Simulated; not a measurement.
# Zn4Se4, r2SCAN: a self-consistent calculation at fixed positions

Program: an electronic-structure code (development build), plane waves with its own PAW datasets. The cell is a known structure type with other elements put in, then strained and with its atoms displaced. It was generated, and needn't be a real material.

## Input

Lengths are in Å, energies in eV and positions fractional. Keys for the starting density, mixing and convergence are left out.

```yaml
crystal:
  lattice:
    - [1.805355, 3.197922, 0.056891]
    - [-1.908125, 3.257257, 0.038216]
    - [0.079425, 0.233534, 15.323464]
  atoms:
    - { symbol: Zn, position: [0.011088, 0.028105, 0.073354] }
    - { symbol: Zn, position: [0.023592, 0.994391, 0.920613] }
    - { symbol: Se, position: [0.353247, 0.30804, 0.660567] }
    - { symbol: Se, position: [0.33071, 0.353081, 0.352138] }
    - { symbol: Se, position: [0.667027, 0.641183, 0.152758] }
    - { symbol: Se, position: [0.69007, 0.672121, 0.856032] }
    - { symbol: Zn, position: [0.666138, 0.635804, 0.576995] }
    - { symbol: Zn, position: [0.647289, 0.676515, 0.427046] }
kpoints:
  mp_grid: { grid: [6, 6, 2], shift: [0.5, 0.5, 0.5] }
magnetization:
  spin_polarized: false
scf:
  occupations: { method: fermi_dirac }
  lower_state_search: "off"
hamiltonian:
  pseudopotentials: { kind: paw }
  xc: r2scan
basis:
  ecutwfc: 500
```

## Result

- Free energy: -35216.5765 eV per cell, -4402.0721 eV per atom (its zero depends on the PAW datasets)
- Energy extrapolated to zero smearing: -35216.5008 eV per cell
- Valence electrons: 112
- k-points at the start of the run: 36
- Spin: not polarised

Electrons near each atom are the smooth valence density's integral over a sphere (radii in Å: Zn 1.40, Se 1.40). The spheres may overlap, only waves up to 11 Å⁻¹ are summed, and the values aren't ionic charges.

| Atom | Electrons |
|---|---|
| Zn 1 | 11.36 |
| Zn 2 | 11.52 |
| Se 3 | 14.97 |
| Se 4 | 15.05 |
| Se 5 | 15.03 |
| Se 6 | 15.12 |
| Zn 7 | 11.32 |
| Zn 8 | 11.42 |

Long-wave Fourier components of the smooth valence density, as its integral over the cell times exp(-iG·r), in electrons:

| h k l | d, Å | Re | Im |
|---|---|---|---|
| 0 0 1 | 15.318 | 0.84 | 0.85 |
| 0 0 2 | 7.659 | 6.59 | 1.49 |
| 0 0 3 | 5.106 | 0.22 | -0.78 |
| 0 0 4 | 3.829 | -51.2 | 5.07 |
| 0 1 0 | 3.263 | -15.9 | 12.4 |
| 1 1 0 | 3.225 | -11.6 | -18.5 |
| 0 1 1 | 3.195 | 23.2 | 11.6 |
| 0 1 -1 | 3.188 | 22.0 | 5.30 |
| 1 1 1 | 3.175 | 18.3 | -14.3 |
| 1 0 0 | 3.174 | -14.4 | 14.0 |
| 1 1 -1 | 3.137 | 21.7 | -8.14 |
| 1 0 1 | 3.123 | 24.1 | 8.72 |
| 1 0 -1 | 3.093 | 25.2 | 7.70 |
| 0 0 5 | 3.063 | -4.52 | -1.22 |

This state isn't known to be the ground state.
